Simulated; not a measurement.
# InKCs2F6, PBE with spin-orbit coupling: a self-consistent calculation at fixed positions

Program: an electronic-structure code (development build), plane waves with its own PAW datasets. The cell is a known structure type with other elements put in, at an estimated volume. It was generated, and needn't be a real material.

## Input

Lengths are in Å, energies in eV and positions fractional. Keys for the starting density, mixing and convergence are left out.

```yaml
crystal:
  lattice:
    - [0.0, 4.609277, 4.609277]
    - [4.609277, 0.0, 4.609277]
    - [4.609277, 4.609277, 0.0]
  atoms:
    - { symbol: In, position: [0.0, 0.0, 0.0] }
    - { symbol: K, position: [0.5, 0.5, 0.5] }
    - { symbol: Cs, position: [0.25, 0.25, 0.25] }
    - { symbol: Cs, position: [0.75, 0.75, 0.75] }
    - { symbol: F, position: [0.228, 0.228, 0.772] }
    - { symbol: F, position: [0.772, 0.772, 0.228] }
    - { symbol: F, position: [0.772, 0.228, 0.228] }
    - { symbol: F, position: [0.228, 0.772, 0.772] }
    - { symbol: F, position: [0.228, 0.772, 0.228] }
    - { symbol: F, position: [0.772, 0.228, 0.772] }
kpoints:
  mp_grid: { grid: [4, 4, 4], shift: [0.0, 0.0, 0.0] }
magnetization:
  noncollinear: true
  spin_orbit: true
scf:
  occupations: { method: fermi_dirac }
hamiltonian:
  pseudopotentials: { kind: paw_fr }
  xc: pbe
basis:
  ecutwfc: 420
```

## Result

- Free energy: -23348.5706 eV per cell, -2334.8571 eV per atom (its zero depends on the PAW datasets)
- Energy extrapolated to zero smearing: -23348.5706 eV per cell
- Valence electrons: 82
- k-points at the start of the run: 8
- Spin: spinor wavefunctions, with every site's spin moment under 0.01 μB

Electrons near each atom are the smooth valence density's integral over a sphere (radii in Å: In 1.40, K 1.40, Cs 1.40, F 0.96). The spheres may overlap, only waves up to 11 Å⁻¹ are summed, and the values aren't ionic charges.

| Atom | Electrons |
|---|---|
| In 1 | 11.64 |
| K 2 | 7.93 |
| Cs 3 | 6.70 |
| Cs 4 | 6.70 |
| F 5 | 6.70 |
| F 6 | 6.70 |
| F 7 | 6.70 |
| F 8 | 6.70 |
| F 9 | 6.70 |
| F 10 | 6.70 |

Long-wave Fourier components of the smooth valence density, as its integral over the cell times exp(-iG·r), in electrons:

| h k l | d, Å | Re | Im |
|---|---|---|---|
| 0 0 1 | 5.322 | 8.65 | 0.00 |
| 0 1 0 | 5.322 | 8.65 | 0.00 |
| 1 0 0 | 5.322 | 8.65 | 0.00 |
| 1 1 1 | 5.322 | 8.65 | 0.00 |
| 0 1 1 | 4.609 | 19.0 | 0.00 |
| 1 0 1 | 4.609 | 19.0 | 0.00 |
| 1 1 0 | 4.609 | 19.0 | 0.00 |
| 1 2 1 | 3.259 | 9.76 | 0.00 |
| 2 1 1 | 3.259 | 9.76 | 0.00 |
| 0 1 -1 | 3.259 | 9.76 | 0.00 |
| 1 0 -1 | 3.259 | 9.76 | 0.00 |
| 1 1 2 | 3.259 | 9.76 | 0.00 |
| 1 -1 0 | 3.259 | 9.76 | 0.00 |
| 0 1 2 | 2.780 | 0.95 | 0.00 |

This state isn't known to be the ground state.
